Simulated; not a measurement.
# Te6Nb3, a composed functional: a self-consistent calculation at fixed positions

Program: an electronic-structure code (development build), plane waves with its own PAW datasets. The cell is a slab in vacuum. It was generated, and needn't be a real material.

## Input

Lengths are in Å, energies in eV and positions fractional. Keys for the starting density, mixing and convergence are left out.

```yaml
crystal:
  lattice:
    - [9.09068, 0.0, 0.0]
    - [-3.011939, -7.062187, 0.0]
    - [0.0, 0.0, 13.522229]
  atoms:
    - { symbol: Te, position: [0.367141, 0.566836, 0.034212] }
    - { symbol: Te, position: [0.576258, 0.329685, 0.136578] }
    - { symbol: Te, position: [0.615903, 0.875583, 0.225654] }
    - { symbol: Te, position: [0.278291, 0.935084, 0.232796] }
    - { symbol: Te, position: [0.988772, 0.21591, 0.127479] }
    - { symbol: Te, position: [0.967088, 0.6593, 0.055816] }
    - { symbol: Nb, position: [0.266973, 0.230552, 0.128908] }
    - { symbol: Nb, position: [0.668207, 0.690825, 0.058429] }
    - { symbol: Nb, position: [0.95284, 0.90593, 0.213576] }
kpoints:
  mp_grid: { grid: [2, 3, 1], shift: [0.0, 0.5, 0.0] }
magnetization:
  spin_polarized: false
scf:
  occupations: { method: methfessel_paxton, width: 0.1208 }
  lower_state_search: "off"
hamiltonian:
  pseudopotentials: { kind: paw }
  xc:
    exchange: { pbe: { weight: 1.0, kappa: 0.831, mu: 0.1231 } }
    correlation: { pbe: { weight: 1.0, beta: 0.037 } }
basis:
  ecutwfc: 420
```

## Result

- Free energy: -54933.8621 eV per cell, -6103.7625 eV per atom (its zero depends on the PAW datasets)
- Energy extrapolated to zero smearing: -54933.8567 eV per cell
- Valence electrons: 135
- k-points at the start of the run: 4
- Spin: not polarised

Electrons near each atom are the smooth valence density's integral over a sphere (radii in Å: Te 1.40, Nb 1.40). The spheres may overlap, only waves up to 11 Å⁻¹ are summed, and the values aren't ionic charges.

| Atom | Electrons |
|---|---|
| Te 1 | 14.24 |
| Te 2 | 14.18 |
| Te 3 | 14.06 |
| Te 4 | 14.11 |
| Te 5 | 14.32 |
| Te 6 | 14.06 |
| Nb 7 | 11.42 |
| Nb 8 | 11.26 |
| Nb 9 | 11.20 |

Long-wave Fourier components of the smooth valence density, as its integral over the cell times exp(-iG·r), in electrons:

| h k l | d, Å | Re | Im |
|---|---|---|---|
| 0 0 1 | 13.522 | 77.8 | -88.0 |
| 1 0 0 | 8.362 | -3.34 | -2.88 |
| 1 0 1 | 7.112 | -1.42 | 1.62 |
| 1 0 -1 | 7.112 | 1.52 | -2.60 |
| 0 1 0 | 7.062 | 5.27 | 12.6 |
| 1 -1 0 | 6.890 | 25.6 | -1.81 |
| 0 0 2 | 6.761 | -8.51 | -74.3 |
| 0 1 1 | 6.260 | -16.4 | -18.0 |
| 0 1 -1 | 6.260 | -22.7 | 27.2 |
| 1 -1 1 | 6.139 | 15.5 | -13.0 |
| 1 -1 -1 | 6.139 | 24.2 | 15.0 |
| 1 0 2 | 5.258 | 4.14 | -1.76 |
| 1 0 -2 | 5.258 | 0.54 | 3.67 |
| 0 1 2 | 4.884 | -56.9 | 8.66 |

This state isn't known to be the ground state.
